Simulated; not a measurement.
# O8I2Pr2Bi4, RPBE: a self-consistent calculation at fixed positions

Program: an electronic-structure code (development build), plane waves with its own PAW datasets. The cell is a slab in vacuum. It was generated, and needn't be a real material.

## Input

Lengths are in Å, energies in eV and positions fractional. Keys for the starting density, mixing and convergence are left out.

```yaml
crystal:
  lattice:
    - [4.060122, 0.0, 0.0]
    - [0.12321, 9.912244, 0.0]
    - [0.0, 0.0, 23.3412081]
  atoms:
    - { symbol: O, position: [0.008825, 0.844226, 0.45811444] }
    - { symbol: O, position: [0.991099, 0.837572, 0.6347174] }
    - { symbol: O, position: [0.510074, 0.843982, 0.36974046] }
    - { symbol: O, position: [0.504214, 0.840714, 0.54595335] }
    - { symbol: O, position: [0.003062, 0.145683, 0.45575115] }
    - { symbol: O, position: [0.0098, 0.132586, 0.63583719] }
    - { symbol: O, position: [0.484965, 0.150994, 0.36416281] }
    - { symbol: O, position: [0.493484, 0.138903, 0.54907866] }
    - { symbol: I, position: [0.00634, 0.493793, 0.37004149] }
    - { symbol: I, position: [0.985356, 0.483348, 0.54677763] }
    - { symbol: Pr, position: [0.006313, 0.997158, 0.36695637] }
    - { symbol: Pr, position: [0.993458, 0.995631, 0.54544901] }
    - { symbol: Bi, position: [0.492067, 0.725929, 0.4537015] }
    - { symbol: Bi, position: [0.52137, 0.723765, 0.63151486] }
    - { symbol: Bi, position: [0.509355, 0.258422, 0.45776456] }
    - { symbol: Bi, position: [0.505405, 0.248332, 0.63398927] }
kpoints:
  mp_grid: { grid: [5, 2, 1], shift: [0.0, 0.0, 0.0] }
magnetization:
  spin_polarized: false
scf:
  occupations: { method: fermi_dirac }
  lower_state_search: "off"
hamiltonian:
  pseudopotentials: { kind: paw }
  xc: rpbe
efield:
  axis: 3
  dipole_correction: true
basis:
  ecutwfc: 420
```

## Result

- Free energy: -83139.4524 eV per cell, -5196.2158 eV per atom (its zero depends on the PAW datasets)
- Energy extrapolated to zero smearing: -83138.9319 eV per cell
- Valence electrons: 168
- k-points at the start of the run: 6
- Spin: not polarised

Electrons near each atom are the smooth valence density's integral over a sphere (radii in Å: O 0.95, I 1.40, Pr 1.40, Bi 1.40). The spheres may overlap, only waves up to 11 Å⁻¹ are summed, and the values aren't ionic charges.

| Atom | Electrons |
|---|---|
| O 1 | 5.60 |
| O 2 | 5.53 |
| O 3 | 5.54 |
| O 4 | 5.59 |
| O 5 | 5.61 |
| O 6 | 5.53 |
| O 7 | 5.50 |
| O 8 | 5.62 |
| I 9 | 15.05 |
| I 10 | 15.08 |
| Pr 11 | 10.23 |
| Pr 12 | 10.28 |
| Bi 13 | 12.56 |
| Bi 14 | 12.60 |
| Bi 15 | 12.53 |
| Bi 16 | 12.61 |

Long-wave Fourier components of the smooth valence density, as the integral over the cell of the density times exp(-iG·r), in electrons:

| h k l | d, Å | Re | Im |
|---|---|---|---|
| 0 0 1 | 23.341 | -136 | 0.88 |
| 0 0 2 | 11.671 | 60.1 | -0.94 |
| 0 1 0 | 9.912 | 14.0 | -0.65 |
| 0 1 1 | 9.124 | -10.9 | 2.23 |
| 0 1 -1 | 9.124 | -11.0 | -1.40 |
| 0 0 3 | 7.780 | 11.2 | 0.30 |
| 0 1 2 | 7.555 | 3.81 | -2.24 |
| 0 1 -2 | 7.555 | 4.45 | 2.13 |
| 0 1 3 | 6.120 | 2.56 | 0.87 |
| 0 1 -3 | 6.120 | 0.98 | -0.35 |
| 0 0 4 | 5.835 | -40.5 | 0.20 |
| 0 1 4 | 5.029 | -4.41 | 1.02 |
| 0 1 -4 | 5.029 | -1.81 | -3.34 |
| 0 2 0 | 4.956 | -12.4 | -2.61 |

This state isn't known to be the ground state. Spin polarisation was switched off, and a magnetic state may lie much lower.
